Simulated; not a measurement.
# Sn2H8, revPBE: a self-consistent calculation at fixed positions

Program: an electronic-structure code (development build), plane waves with its own PAW datasets. The cell is a slab in vacuum. It was generated, and needn't be a real material.

## Input

Lengths are in Å, energies in eV and positions fractional. Keys for the starting density, mixing and convergence are left out.

```yaml
crystal:
  lattice:
    - [8.415653, 0.0, 0.0]
    - [2.301563, 8.102419, 0.0]
    - [0.0, 0.0, 15.497129]
  atoms:
    - { symbol: Sn, position: [0.770315, 0.574531, 0.108737] }
    - { symbol: Sn, position: [0.24485, 0.907169, 0.060448] }
    - { symbol: H, position: [0.828443, 0.771399, 0.071455] }
    - { symbol: H, position: [0.707434, 0.162018, 0.056514] }
    - { symbol: H, position: [0.220147, 0.736691, 0.094405] }
    - { symbol: H, position: [0.315523, 0.351668, 0.112719] }
    - { symbol: H, position: [0.594223, 0.532105, 0.061744] }
    - { symbol: H, position: [0.94498, 0.392158, 0.095549] }
    - { symbol: H, position: [0.427503, 0.94512, 0.098496] }
    - { symbol: H, position: [0.080716, 0.061353, 0.075658] }
kpoints:
  mp_grid: { grid: [3, 3, 1], shift: [0.5, 0.0, 0.0] }
magnetization:
  spin_polarized: false
scf:
  occupations: { method: fermi_dirac }
  lower_state_search: "off"
hamiltonian:
  pseudopotentials: { kind: paw }
  xc: revpbe
basis:
  ecutwfc: 420
```

## Result

- Free energy: -12177.6669 eV per cell, -1217.7667 eV per atom (its zero depends on the PAW datasets)
- Energy extrapolated to zero smearing: -12177.5070 eV per cell
- Valence electrons: 36
- k-points at the start of the run: 5
- Spin: not polarised

Electrons near each atom are the smooth valence density's integral over a sphere (radii in Å: Sn 1.40, H 0.66). The spheres may overlap, only waves up to 11 Å⁻¹ are summed, and the values aren't ionic charges.

| Atom | Electrons |
|---|---|
| Sn 1 | 12.21 |
| Sn 2 | 12.51 |
| H 3 | 0.57 |
| H 4 | 0.46 |
| H 5 | 0.71 |
| H 6 | 0.46 |
| H 7 | 0.62 |
| H 8 | 0.60 |
| H 9 | 0.63 |
| H 10 | 0.68 |

Long-wave Fourier components of the smooth valence density, as its integral over the cell times exp(-iG·r), in electrons:

| h k l | d, Å | Re | Im |
|---|---|---|---|
| 0 0 1 | 15.497 | 30.0 | -17.6 |
| 0 1 0 | 8.102 | -0.66 | 12.3 |
| 1 0 0 | 8.095 | 1.98 | -0.14 |
| 0 0 2 | 7.749 | 15.4 | -27.5 |
| 0 1 1 | 7.180 | 7.00 | 13.5 |
| 0 1 -1 | 7.180 | -4.72 | 7.21 |
| 1 0 1 | 7.175 | 4.21 | -2.87 |
| 1 0 -1 | 7.175 | -1.05 | -0.58 |
| 1 1 0 | 6.718 | 0.59 | -20.2 |
| 1 1 1 | 6.163 | -8.26 | -15.2 |
| 1 1 -1 | 6.163 | 11.6 | -18.7 |
| 0 1 2 | 5.600 | 14.4 | 9.08 |
| 0 1 -2 | 5.600 | -4.24 | 2.20 |
| 1 0 2 | 5.598 | 3.27 | -6.96 |

This state isn't known to be the ground state.
